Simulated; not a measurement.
# BiKO6Li6, a composed functional: a self-consistent calculation at fixed positions

Program: an electronic-structure code (development build), plane waves with its own PAW datasets. The cell is strained, with displaced atoms. It was generated, and needn't be a real material. It carries a charge of -2 e.

## Input

Lengths are in Å, energies in eV and positions fractional. Keys for the starting density, mixing and convergence are left out.

```yaml
crystal:
  lattice:
    - [4.320465, 2.506935, 2.518574]
    - [-4.352724, 2.555338, 2.52604]
    - [0.025789, -5.011071, 2.471143]
  atoms:
    - { symbol: Bi, position: [0.994262, 0.011376, 0.006085] }
    - { symbol: K, position: [0.501119, 0.474195, 0.486628] }
    - { symbol: O, position: [0.26245, 0.89198, 0.244449] }
    - { symbol: O, position: [0.266797, 0.283888, 0.914073] }
    - { symbol: O, position: [0.909415, 0.251387, 0.266771] }
    - { symbol: O, position: [0.755456, 0.125435, 0.720682] }
    - { symbol: O, position: [0.090487, 0.712939, 0.727578] }
    - { symbol: O, position: [0.708487, 0.738187, 0.078195] }
    - { symbol: Li, position: [0.653105, 0.321169, 0.972124] }
    - { symbol: Li, position: [0.002352, 0.659623, 0.344719] }
    - { symbol: Li, position: [0.348186, 0.010816, 0.660752] }
    - { symbol: Li, position: [0.361536, 0.658362, 0.97152] }
    - { symbol: Li, position: [0.012927, 0.367984, 0.658478] }
    - { symbol: Li, position: [0.68549, 0.011582, 0.380238] }
kpoints:
  mp_grid: { grid: [4, 4, 4], shift: [0.5, 0.5, 0.5] }
magnetization:
  spin_polarized: false
scf:
  occupations: { method: cold, width: 0.0512 }
  lower_state_search: "off"
hamiltonian:
  pseudopotentials: { kind: paw }
  xc:
    exchange: { pbe: { weight: 1.0, kappa: 1.145, mu: 0.2039 } }
    correlation: pbe
total_charge: -2
basis:
  ecutwfc: 420
```

## Result

- Free energy: -18537.8923 eV per cell, -1324.1352 eV per atom (its zero depends on the PAW datasets)
- Energy extrapolated to zero smearing: -18537.8923 eV per cell
- Valence electrons: 80
- k-points at the start of the run: 32
- Spin: not polarised

Electrons near each atom are the smooth valence density's integral over a sphere (radii in Å: Bi 1.40, K 1.40, O 0.95, Li 1.40). The spheres may overlap, only waves up to 11 Å⁻¹ are summed, and the values aren't ionic charges.

| Atom | Electrons |
|---|---|
| Bi 1 | 13.45 |
| K 2 | 7.92 |
| O 3 | 5.72 |
| O 4 | 5.72 |
| O 5 | 5.80 |
| O 6 | 5.78 |
| O 7 | 5.72 |
| O 8 | 5.72 |
| Li 9 | 3.57 |
| Li 10 | 3.30 |
| Li 11 | 3.18 |
| Li 12 | 3.95 |
| Li 13 | 3.98 |
| Li 14 | 3.82 |

Long-wave Fourier components of the smooth valence density, as the integral over the cell of the density times exp(-iG·r), in electrons:

| h k l | d, Å | Re | Im |
|---|---|---|---|
| 0 1 0 | 5.350 | 9.67 | -2.66 |
| 1 0 0 | 5.317 | 11.4 | 0.44 |
| 0 0 1 | 5.287 | 11.4 | 0.42 |
| 0 1 -1 | 4.371 | 6.98 | 3.36 |
| 1 -1 0 | 4.336 | 6.70 | 2.59 |
| 1 0 -1 | 4.329 | 6.84 | -1.30 |
| 1 1 -1 | 3.389 | 13.3 | -1.46 |
| 1 1 0 | 3.382 | 15.2 | 1.06 |
| 1 -1 1 | 3.364 | 14.7 | 0.29 |
| 1 0 1 | 3.353 | 11.2 | -0.72 |
| 0 1 1 | 3.351 | 13.8 | -0.99 |
| 1 -1 -1 | 3.342 | 13.7 | 4.19 |
| 0 2 -1 | 2.684 | -13.3 | 0.36 |
| 0 2 0 | 2.675 | -3.24 | -0.96 |

This state isn't known to be the ground state.
